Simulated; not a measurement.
# Ni4Si2O8, PBE +U: a self-consistent calculation at fixed positions

Program: an electronic-structure code (development build), plane waves with its own PAW datasets. The cell matches entry 9005831 of the Crystallography Open Database, at 1.004 times its volume per atom.

## Input

Lengths are in Å, energies in eV and positions fractional. Keys for the starting density, mixing and convergence are left out.

```yaml
crystal:
  lattice:
    - [0.0, 4.04815977, 4.04815977]
    - [4.04815977, 0.0, 4.04815977]
    - [4.04815977, 4.04815977, 0.0]
  atoms:
    - { symbol: Ni, position: [0.625, 0.625, 0.625] }
    - { symbol: Ni, position: [0.125, 0.625, 0.625] }
    - { symbol: Ni, position: [0.625, 0.625, 0.125] }
    - { symbol: Ni, position: [0.625, 0.125, 0.625] }
    - { symbol: Si, position: [0.0, 0.0, 0.0] }
    - { symbol: Si, position: [0.25, 0.25, 0.25] }
    - { symbol: O, position: [0.3675, 0.3675, 0.3675] }
    - { symbol: O, position: [0.3525, 0.8825, 0.8825] }
    - { symbol: O, position: [0.3675, 0.3675, 0.8975] }
    - { symbol: O, position: [0.8825, 0.3525, 0.8825] }
    - { symbol: O, position: [0.8975, 0.3675, 0.3675] }
    - { symbol: O, position: [0.8825, 0.8825, 0.8825] }
    - { symbol: O, position: [0.3675, 0.8975, 0.3675] }
    - { symbol: O, position: [0.8825, 0.8825, 0.3525] }
kpoints:
  mp_grid: { grid: [4, 4, 4], shift: [0.0, 0.0, 0.0] }
magnetization:
  spin_polarized: true
scf:
  occupations: { method: fermi_dirac }
hamiltonian:
  pseudopotentials: { kind: paw }
  xc: pbe
  hubbard:
    projectors: all-electron-ortho-atomic
    sites: [{ species: Ni, l: d, u_eff: 4.01 }]
basis:
  ecutwfc: 420
```

## Result

- Free energy: -29168.3479 eV per cell, -2083.4534 eV per atom (its zero depends on the PAW datasets)
- Energy extrapolated to zero smearing: -29168.3479 eV per cell
- Valence electrons: 128
- k-points at the start of the run: 8
- Spin: collinear
- Total spin moment of the cell: about 8.0 μB

Electrons near each atom are the smooth valence density's integral over a sphere (radii in Å: Ni 1.38, Si 1.40, O 0.95). The spheres may overlap, only waves up to 11 Å⁻¹ are summed, and the values aren't ionic charges. The spin moments are the program's own, from other spheres that don't overlap.

| Atom | Electrons | Spin moment, μB |
|---|---|---|
| Ni 1 | 17.52 | 1.67 |
| Ni 2 | 17.52 | 1.67 |
| Ni 3 | 17.52 | 1.67 |
| Ni 4 | 17.52 | 1.67 |
| Si 5 | 6.84 | 0.01 |
| Si 6 | 6.84 | 0.01 |
| O 7 | 5.86 | 0.12 |
| O 8 | 5.86 | 0.12 |
| O 9 | 5.86 | 0.12 |
| O 10 | 5.86 | 0.12 |
| O 11 | 5.86 | 0.12 |
| O 12 | 5.86 | 0.12 |
| O 13 | 5.86 | 0.12 |
| O 14 | 5.86 | 0.12 |

Long-wave Fourier components of the smooth valence density, as its integral over the cell times exp(-iG·r), in electrons:

| h k l | d, Å | Re | Im |
|---|---|---|---|
| 0 0 1 | 4.674 | -17.8 | 17.8 |
| 0 1 0 | 4.674 | -17.8 | 17.8 |
| 1 0 0 | 4.674 | -17.8 | 17.8 |
| 1 1 1 | 4.674 | -17.8 | -17.8 |
| 1 2 1 | 2.862 | 1.81 | 0.00 |
| 2 1 1 | 2.862 | 1.81 | 0.00 |
| 0 1 -1 | 2.862 | 1.81 | 0.00 |
| 1 0 -1 | 2.862 | 1.81 | 0.00 |
| 1 1 2 | 2.862 | 1.81 | 0.00 |
| 1 -1 0 | 2.862 | 1.81 | 0.00 |
| 0 1 2 | 2.441 | 18.0 | 18.0 |
| 0 2 1 | 2.441 | 18.0 | 18.0 |
| 1 0 2 | 2.441 | 18.0 | 18.0 |
| 1 1 -1 | 2.441 | 18.0 | -18.0 |

This state isn't known to be the ground state.
